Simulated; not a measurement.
# Cu4Si2Mg2S8, a composed functional +U: a self-consistent calculation at fixed positions

Program: an electronic-structure code (development build), plane waves with its own PAW datasets. The cell is a slab in vacuum. It was generated, and needn't be a real material.

## Input

Lengths are in Å, energies in eV and positions fractional. Keys for the starting density, mixing and convergence are left out.

```yaml
crystal:
  lattice:
    - [7.691678, 0.0, 0.0]
    - [0.001835, -6.284926, 0.0]
    - [0.0, 0.0, 21.73466301]
  atoms:
    - { symbol: Cu, position: [0.242179, 0.477959, 0.41694919] }
    - { symbol: Cu, position: [0.292823, 0.007785, 0.60891963] }
    - { symbol: Cu, position: [0.719045, 0.49782, 0.39661428] }
    - { symbol: Cu, position: [0.741215, 0.968871, 0.59622573] }
    - { symbol: Si, position: [0.991575, 0.971075, 0.438992] }
    - { symbol: Si, position: [0.500684, 0.498408, 0.55059192] }
    - { symbol: Mg, position: [0.008483, 0.511221, 0.55594667] }
    - { symbol: Mg, position: [0.493257, 0.978932, 0.4623915] }
    - { symbol: S, position: [0.24245, 0.125727, 0.39108037] }
    - { symbol: S, position: [0.297215, 0.591222, 0.60353762] }
    - { symbol: S, position: [0.765394, 0.13397, 0.39746465] }
    - { symbol: S, position: [0.736756, 0.57747, 0.59383949] }
    - { symbol: S, position: [0.022706, 0.661572, 0.4522526] }
    - { symbol: S, position: [0.518546, 0.169006, 0.54012521] }
    - { symbol: S, position: [0.97392, 0.068188, 0.54551631] }
    - { symbol: S, position: [0.485996, 0.642297, 0.45875632] }
kpoints:
  mp_grid: { grid: [3, 3, 1], shift: [0.0, 0.5, 0.0] }
magnetization:
  spin_polarized: false
scf:
  occupations: { method: gaussian, width: 0.0277 }
  lower_state_search: "off"
hamiltonian:
  pseudopotentials: { kind: paw }
  xc:
    exchange: { pbe: { weight: 1.0, kappa: 0.524, mu: 0.245 } }
    correlation: lyp
  hubbard:
    projectors: all-electron-ortho-atomic
    sites: [{ species: Cu, l: d, u_eff: 5.54 }]
efield:
  axis: 3
  dipole_correction: true
  amplitude: 0.048
basis:
  ecutwfc: 420
```

## Result

- Free energy: -38883.0082 eV per cell, -2430.1880 eV per atom (its zero depends on the PAW datasets)
- Energy extrapolated to zero smearing: -38883.0082 eV per cell
- Valence electrons: 152
- k-points at the start of the run: 5
- Spin: not polarised

Electrons near each atom are the smooth valence density's integral over a sphere (radii in Å: Cu 1.40, Si 1.40, Mg 1.40, S 1.32). The spheres may overlap, only waves up to 11 Å⁻¹ are summed, and the values aren't ionic charges.

| Atom | Electrons |
|---|---|
| Cu 1 | 18.66 |
| Cu 2 | 18.05 |
| Cu 3 | 18.24 |
| Cu 4 | 18.45 |
| Si 5 | 3.70 |
| Si 6 | 4.22 |
| Mg 7 | 9.04 |
| Mg 8 | 9.58 |
| S 9 | 5.27 |
| S 10 | 5.48 |
| S 11 | 5.34 |
| S 12 | 5.51 |
| S 13 | 5.66 |
| S 14 | 5.65 |
| S 15 | 5.34 |
| S 16 | 5.60 |

Eigenvalues of the Hubbard occupation matrices (for one spin):

- Cu 1 3d: 0.98 0.98 0.99 0.99 0.99
- Cu 2 3d: 0.99 0.99 1.00 1.00 1.00
- Cu 3 3d: 0.99 0.99 1.00 1.00 1.00
- Cu 4 3d: 0.99 0.99 0.99 0.99 1.00

Long-wave Fourier components of the smooth valence density, as its integral over the cell times exp(-iG·r), in electrons:

| h k l | d, Å | Re | Im |
|---|---|---|---|
| 0 0 1 | 21.735 | -129 | 2.09 |
| 0 0 2 | 10.867 | 71.4 | -2.57 |
| 1 0 0 | 7.692 | -9.70 | 0.07 |
| 1 0 1 | 7.251 | 9.76 | -0.42 |
| 1 0 -1 | 7.251 | 6.31 | 0.64 |
| 0 0 3 | 7.245 | -2.27 | 0.69 |
| 0 1 0 | 6.285 | -0.73 | 1.51 |
| 1 0 2 | 6.278 | -4.22 | -1.24 |
| 1 0 -2 | 6.278 | -3.63 | -0.21 |
| 0 1 1 | 6.038 | -4.57 | 25.5 |
| 0 1 -1 | 6.038 | 7.58 | -29.2 |
| 0 1 2 | 5.441 | 5.27 | -41.2 |
| 0 1 -2 | 5.441 | -11.3 | 46.4 |
| 0 0 4 | 5.434 | -51.9 | 3.02 |

This state isn't known to be the ground state.
